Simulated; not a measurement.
# ClBi2Ga4Nb, a composed functional: a self-consistent calculation at fixed positions

Program: an electronic-structure code (development build), plane waves with its own PAW datasets. The cell is a known structure type with other elements put in, at an estimated volume. It was generated, and needn't be a real material.

## Input

Lengths are in Å, energies in eV and positions fractional. Keys for the starting density, mixing and convergence are left out.

```yaml
crystal:
  lattice:
    - [4.05779683, 0.0, 0.0]
    - [0.0, 4.05779683, 0.0]
    - [0.0, 0.0, 9.38983709]
  atoms:
    - { symbol: Cl, position: [0.0, 0.0, 0.5] }
    - { symbol: Bi, position: [0.5, 0.5, 0.7194] }
    - { symbol: Bi, position: [0.5, 0.5, 0.2806] }
    - { symbol: Ga, position: [0.5, 0.0, 0.847] }
    - { symbol: Ga, position: [0.0, 0.5, 0.847] }
    - { symbol: Ga, position: [0.5, 0.0, 0.153] }
    - { symbol: Ga, position: [0.0, 0.5, 0.153] }
    - { symbol: Nb, position: [0.0, 0.0, 0.0] }
kpoints:
  mp_grid: { grid: [5, 5, 2], shift: [0.5, 0.5, 0.0] }
magnetization:
  spin_polarized: false
scf:
  occupations: { method: fermi_dirac }
  lower_state_search: "off"
hamiltonian:
  pseudopotentials: { kind: paw }
  xc:
    exchange: { pbe: { weight: 1.0, kappa: 1.141, mu: 0.1624 } }
    correlation: lda
basis:
  ecutwfc: 420
```

## Result

- Free energy: -45607.3636 eV per cell, -5700.9205 eV per atom (its zero depends on the PAW datasets)
- Energy extrapolated to zero smearing: -45607.2891 eV per cell
- Valence electrons: 102
- k-points at the start of the run: 12
- Spin: not polarised

Electrons near each atom are the smooth valence density's integral over a sphere (radii in Å: Cl 1.28, Bi 1.40, Ga 1.40, Nb 1.40). The spheres may overlap, only waves up to 11 Å⁻¹ are summed, and the values aren't ionic charges.

| Atom | Electrons |
|---|---|
| Cl 1 | 6.19 |
| Bi 2 | 13.34 |
| Bi 3 | 13.34 |
| Ga 4 | 12.82 |
| Ga 5 | 12.82 |
| Ga 6 | 12.82 |
| Ga 7 | 12.82 |
| Nb 8 | 12.04 |

Long-wave Fourier components of the smooth valence density, as its integral over the cell times exp(-iG·r), in electrons:

| h k l | d, Å | Re | Im |
|---|---|---|---|
| 0 0 1 | 9.390 | 28.5 | 0.00 |
| 0 0 2 | 4.695 | -20.5 | 0.00 |
| 0 1 0 | 4.058 | -6.44 | 0.00 |
| 1 0 0 | 4.058 | -6.44 | 0.00 |
| 0 1 1 | 3.725 | 7.58 | 0.00 |
| 0 1 -1 | 3.725 | 7.58 | 0.00 |
| 1 0 1 | 3.725 | 7.58 | 0.00 |
| 1 0 -1 | 3.725 | 7.58 | 0.00 |
| 0 0 3 | 3.130 | -23.8 | 0.00 |
| 0 1 2 | 3.070 | 25.8 | 0.00 |
| 0 1 -2 | 3.070 | 25.8 | 0.00 |
| 1 0 2 | 3.070 | 25.8 | 0.00 |
| 1 0 -2 | 3.070 | 25.8 | 0.00 |
| 1 1 0 | 2.869 | -10.6 | 0.00 |

This state isn't known to be the ground state.
